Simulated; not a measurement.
# Ag2Cd4Au2, PBE: a self-consistent calculation at fixed positions

Program: an electronic-structure code (development build), plane waves with its own PAW datasets. The cell is strained, with displaced atoms. It was generated, and needn't be a real material.

## Input

Lengths are in Å, energies in eV and positions fractional. Keys for the starting density, mixing and convergence are left out.

```yaml
crystal:
  lattice:
    - [-3.269203, 6.780808, 3.591906]
    - [3.363646, 0.174157, 3.338036]
    - [3.369047, 3.355948, 0.168755]
  atoms:
    - { symbol: Ag, position: [0.988654, 0.032911, 0.992384] }
    - { symbol: Ag, position: [0.464893, 0.500713, 0.972282] }
    - { symbol: Cd, position: [0.100398, 0.381485, 0.28733] }
    - { symbol: Cd, position: [0.640949, 0.901775, 0.197704] }
    - { symbol: Cd, position: [0.361856, 0.105479, 0.737652] }
    - { symbol: Cd, position: [0.871354, 0.613609, 0.772184] }
    - { symbol: Au, position: [0.231411, 0.789057, 0.471549] }
    - { symbol: Au, position: [0.758427, 0.226834, 0.513002] }
kpoints:
  mp_grid: { grid: [3, 5, 5], shift: [0.5, 0.0, 0.5] }
magnetization:
  spin_polarized: false
scf:
  occupations: { method: fermi_dirac }
  lower_state_search: "off"
hamiltonian:
  pseudopotentials: { kind: paw }
  xc: pbe
basis:
  ecutwfc: 420
```

## Result

- Free energy: -74497.6694 eV per cell, -9312.2087 eV per atom (its zero depends on the PAW datasets)
- Energy extrapolated to zero smearing: -74497.6315 eV per cell
- Valence electrons: 156
- k-points at the start of the run: 38
- Spin: not polarised

Electrons near each atom are the smooth valence density's integral over a sphere (radii in Å: Ag 1.40, Cd 1.40, Au 1.40). The spheres may overlap, only waves up to 11 Å⁻¹ are summed, and the values aren't ionic charges.

| Atom | Electrons |
|---|---|
| Ag 1 | 18.19 |
| Ag 2 | 18.07 |
| Cd 3 | 18.91 |
| Cd 4 | 18.83 |
| Cd 5 | 18.81 |
| Cd 6 | 18.89 |
| Au 7 | 17.86 |
| Au 8 | 17.95 |

Long-wave Fourier components of the smooth valence density, as its integral over the cell times exp(-iG·r), in electrons:

| h k l | d, Å | Re | Im |
|---|---|---|---|
| 1 0 0 | 7.840 | 7.46 | 0.17 |
| 0 1 1 | 4.088 | 0.06 | 2.44 |
| 1 1 1 | 3.994 | 4.63 | 3.99 |
| 1 0 1 | 3.922 | -5.68 | 1.82 |
| 2 0 0 | 3.920 | -1.55 | 7.46 |
| 0 1 0 | 3.907 | 6.93 | -4.17 |
| 0 0 1 | 3.732 | 3.64 | 2.92 |
| 1 -1 0 | 3.724 | -3.78 | 4.73 |
| 1 -1 -1 | 3.342 | -3.54 | 2.74 |
| 2 0 1 | 3.320 | -8.23 | 8.12 |
| 1 1 0 | 3.307 | -4.46 | -1.50 |
| 2 1 1 | 3.193 | -4.03 | -11.6 |
| 1 0 -1 | 2.999 | -4.97 | 9.03 |
| 2 -1 0 | 2.998 | -12.6 | 0.27 |

This state isn't known to be the ground state.
